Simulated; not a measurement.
# Zn2Al4Na8, r2SCAN: a self-consistent calculation at fixed positions

Program: an electronic-structure code (development build), plane waves with its own PAW datasets. The cell is disordered. It was generated, and needn't be a real material.

## Input

Lengths are in Å, energies in eV and positions fractional. Keys for the starting density, mixing and convergence are left out.

```yaml
crystal:
  lattice:
    - [5.818229, -1.077254, -0.470116]
    - [0.180012, 6.696121, -0.440753]
    - [-0.449647, -0.386889, 6.100522]
  atoms:
    - { symbol: Zn, position: [0.581398, 0.486276, 0.554369] }
    - { symbol: Zn, position: [0.058815, 0.938352, 0.412457] }
    - { symbol: Al, position: [0.410096, 0.371, 0.186048] }
    - { symbol: Al, position: [0.349293, 0.72427, 0.524649] }
    - { symbol: Al, position: [0.107613, 0.212364, 0.921329] }
    - { symbol: Al, position: [0.999031, 0.581621, 0.750505] }
    - { symbol: Na, position: [0.793501, 0.066826, 0.124639] }
    - { symbol: Na, position: [0.758117, 0.850527, 0.712502] }
    - { symbol: Na, position: [0.710214, 0.403951, 0.943958] }
    - { symbol: Na, position: [0.827054, 0.213324, 0.570043] }
    - { symbol: Na, position: [0.242003, 0.756393, 0.113672] }
    - { symbol: Na, position: [0.4008, 0.087731, 0.698685] }
    - { symbol: Na, position: [0.050327, 0.442285, 0.314954] }
    - { symbol: Na, position: [0.685996, 0.703826, 0.266752] }
kpoints:
  mp_grid: { grid: [3, 3, 3], shift: [0.0, 0.0, 0.0] }
magnetization:
  spin_polarized: false
scf:
  occupations: { method: fermi_dirac }
  lower_state_search: "off"
hamiltonian:
  pseudopotentials: { kind: paw }
  xc: r2scan
basis:
  ecutwfc: 500
```

## Result

- Free energy: -20708.2050 eV per cell, -1479.1575 eV per atom (its zero depends on the PAW datasets)
- Energy extrapolated to zero smearing: -20708.1401 eV per cell
- Valence electrons: 108
- k-points at the start of the run: 14
- Spin: not polarised

Electrons near each atom are the smooth valence density's integral over a sphere (radii in Å: Zn 1.40, Al 1.40, Na 1.40). The spheres may overlap, only waves up to 11 Å⁻¹ are summed, and the values aren't ionic charges.

| Atom | Electrons |
|---|---|
| Zn 1 | 11.74 |
| Zn 2 | 11.41 |
| Al 3 | 2.39 |
| Al 4 | 2.41 |
| Al 5 | 2.28 |
| Al 6 | 2.17 |
| Na 7 | 8.60 |
| Na 8 | 8.74 |
| Na 9 | 8.76 |
| Na 10 | 8.75 |
| Na 11 | 8.60 |
| Na 12 | 8.65 |
| Na 13 | 8.68 |
| Na 14 | 8.72 |

Long-wave Fourier components of the smooth valence density, as its integral over the cell times exp(-iG·r), in electrons:

| h k l | d, Å | Re | Im |
|---|---|---|---|
| 0 1 0 | 6.558 | 0.68 | 2.20 |
| 0 0 1 | 5.997 | -15.3 | -5.26 |
| 1 0 0 | 5.792 | 4.13 | 20.3 |
| 0 1 -1 | 4.811 | -11.9 | -3.81 |
| 1 -1 0 | 4.763 | 4.19 | -4.33 |
| 1 0 -1 | 4.550 | 5.30 | 13.3 |
| 0 1 1 | 4.120 | 10.1 | 5.03 |
| 1 1 0 | 4.014 | 17.1 | -5.59 |
| 1 0 1 | 3.865 | -9.23 | -16.0 |
| 1 -1 -1 | 3.769 | -24.4 | 2.58 |
| 1 1 -1 | 3.709 | -2.96 | 11.0 |
| 1 -1 1 | 3.692 | -3.42 | 4.39 |
| 0 2 0 | 3.279 | 8.54 | 7.29 |
| 1 -2 0 | 3.088 | 2.17 | -9.56 |

This state isn't known to be the ground state.
